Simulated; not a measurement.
# O2H2Y2, HSE06: a self-consistent calculation at fixed positions

Program: an electronic-structure code (development build), plane waves with its own PAW datasets. The cell is a known structure type with other elements put in, then strained and with its atoms displaced. It was generated, and needn't be a real material.

## Input

Lengths are in Å, energies in eV and positions fractional. Keys for the starting density, mixing and convergence are left out.

```yaml
crystal:
  lattice:
    - [4.139113, -0.04532, -0.007174]
    - [-0.04532, 4.206759, 0.07145]
    - [-0.008768, 0.087328, 4.993836]
  atoms:
    - { symbol: O, position: [0.994684, 0.498838, 0.187376] }
    - { symbol: O, position: [0.499677, 0.006102, 0.8057] }
    - { symbol: H, position: [0.008551, 0.508997, 0.41021] }
    - { symbol: H, position: [0.505846, 0.006441, 0.593153] }
    - { symbol: "Y", position: [0.99992, 0.994054, 0.996322] }
    - { symbol: "Y", position: [0.504591, 0.497818, 0.007434] }
kpoints:
  mp_grid: { grid: [3, 3, 3], shift: [0, 0, 0] }
magnetization:
  spin_polarized: false
scf:
  occupations: { method: fermi_dirac }
hamiltonian:
  pseudopotentials: { kind: paw }
  xc: hse06
basis:
  ecutwfc: 420
```

## Result

The hybrid ran on the mesh above. Its free energy and density were then corrected to a 4×4×4 mesh, by adding the change that a PBE run showed between the two meshes.

- Free energy: -8869.3292 eV per cell, -1478.2215 eV per atom (its zero depends on the PAW datasets)
- Valence electrons: 36
- k-points at the start of the run: 14
- Spin: not polarised

Electrons near each atom are the smooth valence density's integral over a sphere (radii in Å: O 0.95, H 0.66, Y 1.40). The spheres may overlap, only waves up to 11 Å⁻¹ are summed, and the values aren't ionic charges.

| Atom | Electrons |
|---|---|
| O 1 | 5.86 |
| O 2 | 5.88 |
| H 3 | 0.72 |
| H 4 | 0.82 |
| Y 5 | 9.18 |
| Y 6 | 9.18 |

Long-wave Fourier components of the smooth valence density, as its integral over the cell times exp(-iG·r), in electrons:

| h k l | d, Å | Re | Im |
|---|---|---|---|
| 0 0 1 | 4.992 | 18.7 | -0.09 |
| 0 1 0 | 4.204 | 0.00 | -0.04 |
| 1 0 0 | 4.138 | 0.00 | 0.36 |
| 0 1 1 | 3.272 | -0.04 | 9.65 |
| 1 0 -1 | 3.191 | 0.06 | 8.92 |
| 1 0 1 | 3.181 | 0.30 | -8.44 |
| 0 1 -1 | 3.162 | -0.31 | -9.37 |
| 1 -1 0 | 2.982 | 0.25 | -0.73 |
| 1 1 0 | 2.918 | 0.10 | 0.19 |
| 1 -1 -1 | 2.590 | 6.58 | -0.28 |
| 1 1 1 | 2.543 | 6.11 | -0.14 |
| 1 -1 1 | 2.530 | 6.47 | -0.61 |
| 0 0 2 | 2.496 | 3.01 | -0.48 |
| 1 1 -1 | 2.495 | 6.52 | 0.19 |

This state isn't known to be the ground state.
